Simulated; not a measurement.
# Ba4Si4, PBE: a self-consistent calculation at fixed positions

Program: an electronic-structure code (development build), plane waves with its own PAW datasets. The cell is strained, with displaced atoms. It was generated, and needn't be a real material.

## Input

Lengths are in Å, energies in eV and positions fractional. Keys for the starting density, mixing and convergence are left out.

```yaml
crystal:
  lattice:
    - [5.120136, -0.107084, -0.167925]
    - [2.687097, -5.673991, -0.26626]
    - [0.275935, -0.252518, -8.023409]
  atoms:
    - { symbol: Ba, position: [0.182139, 0.693072, 0.353512] }
    - { symbol: Ba, position: [0.138319, 0.728709, 0.881561] }
    - { symbol: Ba, position: [0.899078, 0.325671, 0.121983] }
    - { symbol: Ba, position: [0.820022, 0.297554, 0.624556] }
    - { symbol: Si, position: [0.454662, 0.131657, 0.387454] }
    - { symbol: Si, position: [0.458973, 0.122113, 0.864654] }
    - { symbol: Si, position: [0.523009, 0.894566, 0.116143] }
    - { symbol: Si, position: [0.558616, 0.894735, 0.63919] }
kpoints:
  mp_grid: { grid: [4, 3, 3], shift: [0.5, 0.5, 0.0] }
magnetization:
  spin_polarized: false
scf:
  occupations: { method: fermi_dirac }
  lower_state_search: "off"
hamiltonian:
  pseudopotentials: { kind: paw }
  xc: pbe
basis:
  ecutwfc: 420
```

## Result

- Free energy: -26343.6073 eV per cell, -3292.9509 eV per atom (its zero depends on the PAW datasets)
- Energy extrapolated to zero smearing: -26343.5492 eV per cell
- Valence electrons: 56
- k-points at the start of the run: 18
- Spin: not polarised

Electrons near each atom are the smooth valence density's integral over a sphere (radii in Å: Ba 1.40, Si 1.40). The spheres may overlap, only waves up to 11 Å⁻¹ are summed, and the values aren't ionic charges.

| Atom | Electrons |
|---|---|
| Ba 1 | 7.44 |
| Ba 2 | 7.46 |
| Ba 3 | 7.45 |
| Ba 4 | 7.45 |
| Si 5 | 3.28 |
| Si 6 | 3.49 |
| Si 7 | 3.36 |
| Si 8 | 3.42 |

Long-wave Fourier components of the smooth valence density, as its integral over the cell times exp(-iG·r), in electrons:

| h k l | d, Å | Re | Im |
|---|---|---|---|
| 0 0 1 | 7.998 | 1.19 | -0.18 |
| 0 1 0 | 5.609 | 0.02 | -0.01 |
| 0 1 1 | 4.731 | 0.85 | 3.97 |
| 1 1 0 | 4.721 | 5.19 | -0.78 |
| 1 0 0 | 4.580 | 4.51 | -1.16 |
| 0 1 -1 | 4.464 | -0.64 | -0.52 |
| 1 1 1 | 4.228 | -3.02 | -0.13 |
| 1 0 1 | 4.032 | -0.15 | -2.46 |
| 0 0 2 | 3.999 | -0.89 | -0.21 |
| 1 1 -1 | 3.921 | -0.60 | -2.12 |
| 1 0 -1 | 3.919 | 4.97 | -0.24 |
| 0 1 2 | 3.356 | -10.9 | -0.09 |
| 1 1 2 | 3.190 | -14.7 | 1.25 |
| 0 1 -2 | 3.165 | 10.5 | -1.66 |

This state isn't known to be the ground state.
